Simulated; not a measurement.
# SnLi8O6, PBE: a self-consistent calculation at fixed positions

Program: an electronic-structure code (development build), plane waves with its own PAW datasets. The cell is strained, with displaced atoms. It was generated, and needn't be a real material.

## Input

Lengths are in Å, energies in eV and positions fractional. Keys for the starting density, mixing and convergence are left out.

```yaml
crystal:
  lattice:
    - [2.773414, 4.685227, -0.015631]
    - [-2.67918, 4.63082, 0.064223]
    - [-0.105785, -3.07922, 4.81855]
  atoms:
    - { symbol: Sn, position: [0.000446, 0.018317, 0.01204] }
    - { symbol: Li, position: [0.42885, 0.114056, 0.335584] }
    - { symbol: Li, position: [0.762865, 0.446962, 0.325082] }
    - { symbol: Li, position: [0.094187, 0.784847, 0.326983] }
    - { symbol: Li, position: [0.576151, 0.89497, 0.680231] }
    - { symbol: Li, position: [0.219169, 0.5683, 0.685131] }
    - { symbol: Li, position: [0.891726, 0.225584, 0.672916] }
    - { symbol: Li, position: [0.331931, 0.333148, 0.986729] }
    - { symbol: Li, position: [0.666914, 0.679452, 0.008868] }
    - { symbol: O, position: [0.393879, 0.772914, 0.251797] }
    - { symbol: O, position: [0.087773, 0.383917, 0.249812] }
    - { symbol: O, position: [0.775835, 0.089815, 0.250498] }
    - { symbol: O, position: [0.598482, 0.219817, 0.747266] }
    - { symbol: O, position: [0.910717, 0.594817, 0.744425] }
    - { symbol: O, position: [0.235537, 0.921822, 0.7438] }
kpoints:
  mp_grid: { grid: [4, 4, 4], shift: [0.0, 0.0, 0.5] }
magnetization:
  spin_polarized: false
scf:
  occupations: { method: fermi_dirac }
  lower_state_search: "off"
hamiltonian:
  pseudopotentials: { kind: paw }
  xc: pbe
basis:
  ecutwfc: 420
```

## Result

- Free energy: -11076.6088 eV per cell, -738.4406 eV per atom (its zero depends on the PAW datasets)
- Energy extrapolated to zero smearing: -11076.6088 eV per cell
- Valence electrons: 74
- k-points at the start of the run: 32
- Spin: not polarised

Electrons near each atom are the smooth valence density's integral over a sphere (radii in Å: Sn 1.40, Li 1.40, O 0.95). The spheres may overlap, only waves up to 11 Å⁻¹ are summed, and the values aren't ionic charges.

| Atom | Electrons |
|---|---|
| Sn 1 | 13.01 |
| Li 2 | 4.93 |
| Li 3 | 4.69 |
| Li 4 | 4.63 |
| Li 5 | 5.17 |
| Li 6 | 4.41 |
| Li 7 | 4.62 |
| Li 8 | 3.19 |
| Li 9 | 3.10 |
| O 10 | 5.77 |
| O 11 | 5.81 |
| O 12 | 5.79 |
| O 13 | 5.78 |
| O 14 | 5.74 |
| O 15 | 5.73 |

Long-wave Fourier components of the smooth valence density, as the integral over the cell of the density times exp(-iG·r), in electrons:

| h k l | d, Å | Re | Im |
|---|---|---|---|
| 0 0 1 | 4.833 | 8.43 | -0.52 |
| 1 0 0 | 4.483 | 10.3 | 0.01 |
| 0 1 0 | 4.480 | 11.1 | -1.90 |
| 1 1 -1 | 4.420 | 10.8 | 1.11 |
| 1 0 -1 | 4.009 | 8.85 | 1.12 |
| 1 1 0 | 3.938 | 8.10 | -1.83 |
| 0 1 -1 | 3.867 | 8.59 | -0.31 |
| 0 1 1 | 2.906 | 4.65 | -1.44 |
| 1 0 1 | 2.852 | 4.68 | -1.13 |
| 1 1 -2 | 2.845 | 5.50 | 0.95 |
| 1 -1 0 | 2.725 | -6.38 | 0.85 |
| 2 1 -1 | 2.722 | -8.40 | -0.47 |
| 1 2 -1 | 2.674 | -6.18 | -1.85 |
| 1 0 -2 | 2.498 | 2.84 | 1.59 |

This state isn't known to be the ground state.
